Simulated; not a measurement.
# YGe2Al2, a composed functional: a self-consistent calculation at fixed positions

Program: an electronic-structure code (development build), plane waves with its own PAW datasets. The cell is strained, with displaced atoms. It was generated, and needn't be a real material.

## Input

Lengths are in Å, energies in eV and positions fractional. Keys for the starting density, mixing and convergence are left out.

```yaml
crystal:
  lattice:
    - [4.0773, -0.059021, -0.067907]
    - [-2.089764, 3.647109, 0.111909]
    - [-0.108183, 0.143404, 6.628657]
  atoms:
    - { symbol: "Y", position: [0.058322, 0.996286, 0.007459] }
    - { symbol: Ge, position: [0.367194, 0.69842, 0.245494] }
    - { symbol: Ge, position: [0.698748, 0.411366, 0.759679] }
    - { symbol: Al, position: [0.299924, 0.659387, 0.656019] }
    - { symbol: Al, position: [0.629663, 0.277953, 0.352301] }
kpoints:
  mp_grid: { grid: [3, 3, 2], shift: [0, 0, 0] }
magnetization:
  spin_polarized: false
scf:
  occupations: { method: fermi_dirac }
hamiltonian:
  pseudopotentials: { kind: paw }
  xc: { exchange: pbe, correlation: pbe, exx: { coeff: 0.253 } }
basis:
  ecutwfc: 420
```

## Result

The hybrid ran on the mesh above. Its free energy and density were then corrected to a 5×5×3 mesh, by adding the change that a PBE run showed between the two meshes.

- Free energy: -13519.5173 eV per cell, -2703.9035 eV per atom (its zero depends on the PAW datasets)
- Valence electrons: 45
- k-points at the start of the run: 10
- Spin: not polarised

Electrons near each atom are the smooth valence density's integral over a sphere (radii in Å: Y 1.40, Ge 1.40, Al 1.40). The spheres may overlap, only waves up to 11 Å⁻¹ are summed, and the values aren't ionic charges.

| Atom | Electrons |
|---|---|
| Y 1 | 9.02 |
| Ge 2 | 13.35 |
| Ge 3 | 13.35 |
| Al 4 | 2.23 |
| Al 5 | 2.21 |

Long-wave Fourier components of the smooth valence density, as its integral over the cell times exp(-iG·r), in electrons:

| h k l | d, Å | Re | Im |
|---|---|---|---|
| 0 0 1 | 6.621 | 7.80 | -0.39 |
| 0 1 0 | 3.614 | -6.78 | 4.57 |
| 1 -1 0 | 3.592 | -3.01 | -3.55 |
| 1 0 0 | 3.508 | -5.53 | -0.20 |
| 0 0 2 | 3.311 | -15.2 | 0.13 |
| 0 1 1 | 3.231 | 19.3 | -5.74 |
| 1 -1 -1 | 3.225 | -12.4 | -4.83 |
| 0 1 -1 | 3.117 | -8.78 | 5.88 |
| 1 0 -1 | 3.109 | 21.1 | -5.06 |
| 1 -1 1 | 3.094 | 22.5 | -0.12 |
| 1 0 1 | 3.091 | -11.1 | 1.93 |
| 1 -1 -2 | 2.497 | 8.63 | -0.35 |
| 0 1 2 | 2.495 | 15.3 | -4.57 |
| 1 0 -2 | 2.416 | 13.5 | -2.61 |

This state isn't known to be the ground state.
